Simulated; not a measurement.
# SnLiPd2, r2SCAN: a self-consistent calculation at fixed positions

Program: an electronic-structure code (development build), plane waves with its own PAW datasets. The cell is strained, with displaced atoms. It was generated, and needn't be a real material.

## Input

Lengths are in Å, energies in eV and positions fractional. Keys for the starting density, mixing and convergence are left out.

```yaml
crystal:
  lattice:
    - [-0.029002, 3.201483, 3.199814]
    - [3.174776, -0.034064, 3.204876]
    - [3.151066, 3.182835, -0.010354]
  atoms:
    - { symbol: Sn, position: [0.993014, 0.031962, 0.983026] }
    - { symbol: Li, position: [0.507373, 0.503445, 0.494698] }
    - { symbol: Pd, position: [0.262072, 0.241669, 0.251294] }
    - { symbol: Pd, position: [0.766348, 0.733597, 0.750817] }
kpoints:
  mp_grid: { grid: [5, 5, 5], shift: [0.0, 0.0, 0.0] }
magnetization:
  spin_polarized: false
scf:
  occupations: { method: methfessel_paxton, width: 0.0135 }
  lower_state_search: "off"
hamiltonian:
  pseudopotentials: { kind: paw }
  xc: r2scan
basis:
  ecutwfc: 500
```

## Result

- Free energy: -20217.6846 eV per cell, -5054.4212 eV per atom (its zero depends on the PAW datasets)
- Energy extrapolated to zero smearing: -20217.6846 eV per cell
- Valence electrons: 53
- k-points at the start of the run: 63
- Spin: not polarised

Electrons near each atom are the smooth valence density's integral over a sphere (radii in Å: Sn 1.40, Li 1.40, Pd 1.40). The spheres may overlap, only waves up to 11 Å⁻¹ are summed, and the values aren't ionic charges.

| Atom | Electrons |
|---|---|
| Sn 1 | 12.36 |
| Li 2 | 2.85 |
| Pd 3 | 17.31 |
| Pd 4 | 17.31 |

Long-wave Fourier components of the smooth valence density, as the integral over the cell of the density times exp(-iG·r), in electrons:

| h k l | d, Å | Re | Im |
|---|---|---|---|
| 0 1 0 | 3.717 | 6.58 | -1.90 |
| 1 0 0 | 3.709 | 7.80 | 0.48 |
| 0 0 1 | 3.680 | 7.32 | 0.94 |
| 1 1 1 | 3.664 | 7.74 | -0.41 |
| 1 0 1 | 3.209 | -14.0 | 3.66 |
| 1 1 0 | 3.208 | -14.1 | -1.22 |
| 0 1 1 | 3.177 | -13.9 | -2.54 |
| 1 -1 0 | 2.277 | 24.9 | -1.50 |
| 0 1 -1 | 2.274 | 25.0 | -0.44 |
| 2 1 1 | 2.263 | 25.1 | -2.05 |
| 1 0 -1 | 2.259 | 25.1 | -1.95 |
| 1 2 1 | 2.255 | 24.9 | -0.55 |
| 1 1 2 | 2.239 | 24.9 | -0.10 |
| 1 -1 1 | 1.944 | 3.76 | 1.64 |

This state isn't known to be the ground state.
